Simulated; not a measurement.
# C3Mo2Ho2, PBE: a self-consistent calculation at fixed positions

Program: an electronic-structure code (development build), plane waves with its own PAW datasets. The cell is strained, with displaced atoms. It was generated, and needn't be a real material.

## Input

Lengths are in Å, energies in eV and positions fractional. Keys for the starting density, mixing and convergence are left out.

```yaml
crystal:
  lattice:
    - [0.00397, 3.392357, -0.005293]
    - [5.890417, -1.689233, 0.022044]
    - [2.09705, 0.010884, -5.335259]
  atoms:
    - { symbol: C, position: [0.75637, 0.457261, 0.745761] }
    - { symbol: C, position: [0.295638, 0.504555, 0.246863] }
    - { symbol: C, position: [0.051108, 0.982425, 0.989201] }
    - { symbol: Mo, position: [0.157314, 0.303216, 0.70769] }
    - { symbol: Mo, position: [0.884969, 0.702074, 0.323143] }
    - { symbol: Ho, position: [0.416482, 0.785027, 0.815154] }
    - { symbol: Ho, position: [0.574514, 0.193299, 0.170396] }
kpoints:
  mp_grid: { grid: [6, 4, 4], shift: [0.0, 0.5, 0.0] }
magnetization:
  spin_polarized: true
scf:
  occupations: { method: cold, width: 0.0217 }
hamiltonian:
  pseudopotentials: { kind: paw }
  xc: pbe
basis:
  ecutwfc: 420
```

## Result

- Free energy: -33303.9239 eV per cell, -4757.7034 eV per atom (its zero depends on the PAW datasets)
- Energy extrapolated to zero smearing: -33303.9239 eV per cell
- Valence electrons: 82
- k-points at the start of the run: 48
- Spin: collinear
- Total spin moment of the cell: about 7.4 μB

Electrons near each atom are the smooth valence density's integral over a sphere (radii in Å: C 1.06, Mo 1.40, Ho 1.40). The spheres may overlap, only waves up to 11 Å⁻¹ are summed, and the values aren't ionic charges. The spin moments are the program's own, from other spheres that don't overlap.

| Atom | Electrons | Spin moment, μB |
|---|---|---|
| C 1 | 4.03 | 0.00 |
| C 2 | 3.67 | -0.01 |
| C 3 | 3.99 | -0.01 |
| Mo 4 | 13.21 | -0.05 |
| Mo 5 | 12.81 | -0.02 |
| Ho 6 | 18.98 | 3.72 |
| Ho 7 | 19.03 | 3.73 |

Long-wave Fourier components of the smooth valence density, as the integral over the cell of the density times exp(-iG·r), in electrons:

| h k l | d, Å | Re | Im |
|---|---|---|---|
| 0 1 0 | 5.491 | -0.35 | 0.38 |
| 0 0 1 | 5.342 | 11.1 | 1.69 |
| 0 1 1 | 4.796 | 0.65 | -4.62 |
| 0 1 -1 | 3.280 | 17.0 | -0.37 |
| 1 0 0 | 3.242 | -12.2 | -2.91 |
| 1 -1 0 | 3.240 | -9.28 | -1.25 |
| 1 0 1 | 2.918 | 5.64 | -1.48 |
| 0 2 1 | 2.908 | -25.4 | -3.26 |
| 1 -1 -1 | 2.908 | 15.4 | -0.66 |
| 0 1 2 | 2.841 | -22.8 | -1.30 |
| 0 2 0 | 2.745 | -26.0 | -0.99 |
| 0 0 2 | 2.671 | -27.0 | 0.65 |
| 1 -1 1 | 2.651 | -30.3 | 0.83 |
| 1 0 -1 | 2.646 | -26.6 | -0.78 |

This state isn't known to be the ground state. An open f shell has many self-consistent states, and a run often ends in a higher one.
